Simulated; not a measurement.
# Nb2H4, a composed functional: a self-consistent calculation at fixed positions

Program: an electronic-structure code (development build), plane waves with its own PAW datasets. The cell is a slab in vacuum. It was generated, and needn't be a real material.

## Input

Lengths are in Å, energies in eV and positions fractional. Keys for the starting density, mixing and convergence are left out.

```yaml
crystal:
  lattice:
    - [3.175091, 0.0, 0.0]
    - [-0.040928, 3.068868, 0.0]
    - [0.0, 0.0, 20.25391484]
  atoms:
    - { symbol: Nb, position: [0.606097, 0.609587, 0.47612788] }
    - { symbol: Nb, position: [0.087563, 0.151507, 0.58032805] }
    - { symbol: H, position: [0.574148, 0.146769, 0.41967195] }
    - { symbol: H, position: [0.058486, 0.598529, 0.53336013] }
    - { symbol: H, position: [0.123542, 0.596889, 0.42018495] }
    - { symbol: H, position: [0.585189, 0.1312, 0.52397472] }
kpoints:
  mp_grid: { grid: [6, 6, 1], shift: [0.5, 0.5, 0.0] }
magnetization:
  spin_polarized: false
scf:
  occupations: { method: cold, width: 0.2561 }
  lower_state_search: "off"
hamiltonian:
  pseudopotentials: { kind: paw }
  xc: { exchange: b88, correlation: pbe }
efield:
  axis: 3
  dipole_correction: true
basis:
  ecutwfc: 420
```

## Result

- Free energy: -9195.9402 eV per cell, -1532.6567 eV per atom (its zero depends on the PAW datasets)
- Energy extrapolated to zero smearing: -9195.9278 eV per cell
- Valence electrons: 30
- k-points at the start of the run: 18
- Spin: not polarised

Electrons near each atom are the smooth valence density's integral over a sphere (radii in Å: Nb 1.40, H 0.66). The spheres may overlap, only waves up to 11 Å⁻¹ are summed, and the values aren't ionic charges.

| Atom | Electrons |
|---|---|
| Nb 1 | 11.62 |
| Nb 2 | 11.46 |
| H 3 | 0.69 |
| H 4 | 0.85 |
| H 5 | 0.67 |
| H 6 | 0.83 |

Long-wave Fourier components of the smooth valence density, as its integral over the cell times exp(-iG·r), in electrons:

| h k l | d, Å | Re | Im |
|---|---|---|---|
| 0 0 1 | 20.254 | -27.5 | 3.65 |
| 0 0 2 | 10.127 | 20.9 | -5.72 |
| 0 0 3 | 6.751 | -12.5 | 5.42 |
| 0 0 4 | 5.064 | 4.58 | -3.04 |
| 0 0 5 | 4.051 | 1.03 | -0.44 |
| 0 0 6 | 3.376 | -3.71 | 3.88 |
| 1 0 0 | 3.175 | 0.39 | 0.62 |
| 1 0 1 | 3.136 | 2.55 | 2.73 |
| 1 0 -1 | 3.136 | -2.03 | -4.80 |
| 0 1 0 | 3.069 | -1.63 | -1.51 |
| 0 1 1 | 3.034 | 5.13 | 3.49 |
| 0 1 -1 | 3.034 | -1.14 | -1.75 |
| 1 0 2 | 3.029 | -6.01 | -4.49 |
| 1 0 -2 | 3.029 | 2.04 | 8.70 |

This state isn't known to be the ground state.
